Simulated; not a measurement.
# Cr2Se2, PBE +U: a self-consistent calculation at fixed positions

Program: an electronic-structure code (development build), plane waves with its own PAW datasets. The cell matches entry 9008890 of the Crystallography Open Database, at 1.010 times its volume per atom.

## Input

Lengths are in Å, energies in eV and positions fractional. Keys for the starting density, mixing and convergence are left out.

```yaml
crystal:
  lattice:
    - [3.695713, 0.0, 0.0]
    - [-1.847856, 3.200583, 0.0]
    - [0.0, 0.0, 6.038136]
  atoms:
    - { symbol: Cr, position: [0.0, 0.0, 0.0], spin: 3.0 }
    - { symbol: Cr, position: [0.0, 0.0, 0.5], spin: 3.0 }
    - { symbol: Se, position: [0.33333, 0.66667, 0.25], spin: 0.0 }
    - { symbol: Se, position: [0.66666, 0.33333, 0.75], spin: 0.0 }
kpoints:
  mp_grid: { grid: [6, 6, 3], shift: [0.0, 0.0, 0.0] }
magnetization:
  spin_polarized: true
scf:
  occupations: { method: fermi_dirac, width: 0.1143 }
hamiltonian:
  pseudopotentials: { kind: paw }
  xc: pbe
  hubbard:
    projectors: all-electron-ortho-atomic
    sites: [{ species: Cr, l: d, u_eff: 6.5 }]
    double_counting: amf
basis:
  ecutwfc: 420
```

## Result

- Free energy: -17702.7927 eV per cell, -4425.6982 eV per atom (its zero depends on the PAW datasets)
- Energy extrapolated to zero smearing: -17702.7927 eV per cell
- Valence electrons: 60
- k-points at the start of the run: 56 (the crystal's symmetry wasn't imposed)
- Spin: collinear
- Total spin moment of the cell: about 0.0 μB

Electrons near each atom are the smooth valence density's integral over a sphere (radii in Å: Cr 1.40, Se 1.40). The spheres may overlap, only waves up to 11 Å⁻¹ are summed, and the values aren't ionic charges. The spin moments are the program's own, from other spheres that don't overlap.

| Atom | Electrons | Spin moment, μB |
|---|---|---|
| Cr 1 | 13.08 | -0.01 |
| Cr 2 | 13.08 | 0.01 |
| Se 3 | 15.35 | 0.00 |
| Se 4 | 15.35 | 0.00 |

Long-wave Fourier components of the smooth valence density, as its integral over the cell times exp(-iG·r), in electrons:

| h k l | d, Å | Re | Im |
|---|---|---|---|
| 0 1 0 | 3.201 | 8.05 | 0.00 |
| 1 0 0 | 3.201 | 8.05 | 0.00 |
| 1 -1 0 | 3.201 | 8.03 | 0.00 |
| 0 0 2 | 3.019 | -3.24 | 0.00 |
| 0 1 1 | 2.828 | 18.2 | 0.00 |
| 0 1 -1 | 2.828 | -18.2 | 0.00 |
| 1 0 1 | 2.828 | -18.2 | 0.00 |
| 1 0 -1 | 2.828 | 18.2 | 0.00 |
| 1 -1 1 | 2.828 | 18.2 | 0.00 |
| 1 -1 -1 | 2.828 | -18.2 | 0.00 |
| 0 1 2 | 2.196 | 23.1 | 0.00 |
| 0 1 -2 | 2.196 | 23.2 | 0.00 |
| 1 0 2 | 2.196 | 23.1 | 0.00 |
| 1 0 -2 | 2.196 | 23.2 | 0.00 |

This state isn't known to be the ground state.
